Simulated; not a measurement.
# CoLa, a composed functional: a self-consistent calculation at fixed positions

Program: an electronic-structure code (development build), plane waves with its own PAW datasets. The cell is a known structure type with other elements put in, at an estimated volume. It was generated, and needn't be a real material.

## Input

Lengths are in Å, energies in eV and positions fractional. Keys for the starting density, mixing and convergence are left out.

```yaml
crystal:
  lattice:
    - [0.0, 2.725418, 2.725418]
    - [2.725418, 0.0, 2.725418]
    - [2.725418, 2.725418, 0.0]
  atoms:
    - { symbol: Co, position: [0.5, 0.5, 0.5] }
    - { symbol: La, position: [0.0, 0.0, 0.0] }
kpoints:
  mp_grid: { grid: [3, 3, 3], shift: [0, 0, 0] }
magnetization:
  spin_polarized: false
scf:
  occupations: { method: fermi_dirac }
hamiltonian:
  pseudopotentials: { kind: paw }
  xc:
    exchange: hjs_pbesol
    correlation: pbesol
    exx: { coeff: 0.344, omega: 0.29 }
basis:
  ecutwfc: 420
```

## Result

The hybrid ran on the mesh above. Its free energy and density were then corrected to a 6×6×6 mesh, by adding the change that a PBEsol run showed between the two meshes.

- Free energy: -11301.9829 eV per cell, -5650.9915 eV per atom (its zero depends on the PAW datasets)
- Valence electrons: 28
- k-points at the start of the run: 4
- Spin: not polarised

Electrons near each atom are the smooth valence density's integral over a sphere (radii in Å: Co 1.39, La 1.40). The spheres may overlap, only waves up to 11 Å⁻¹ are summed, and the values aren't ionic charges.

| Atom | Electrons |
|---|---|
| Co 1 | 16.98 |
| La 2 | 8.40 |

Long-wave Fourier components of the smooth valence density, as its integral over the cell times exp(-iG·r), in electrons:

| h k l | d, Å | Re | Im |
|---|---|---|---|
| 0 0 1 | 3.147 | -8.76 | 0.00 |
| 0 1 0 | 3.147 | -8.76 | 0.00 |
| 1 0 0 | 3.147 | -8.76 | 0.00 |
| 1 1 1 | 3.147 | -8.76 | 0.00 |
| 0 1 1 | 2.725 | 15.4 | 0.00 |
| 1 0 1 | 2.725 | 15.4 | 0.00 |
| 1 1 0 | 2.725 | 15.4 | 0.00 |
| 0 1 -1 | 1.927 | 10.5 | 0.00 |
| 1 0 -1 | 1.927 | 10.5 | 0.00 |
| 1 1 2 | 1.927 | 10.5 | 0.00 |
| 1 2 1 | 1.927 | 10.5 | 0.00 |
| 1 -1 0 | 1.927 | 10.5 | 0.00 |
| 2 1 1 | 1.927 | 10.5 | 0.00 |
| 0 1 2 | 1.643 | -7.53 | 0.00 |

This state isn't known to be the ground state.
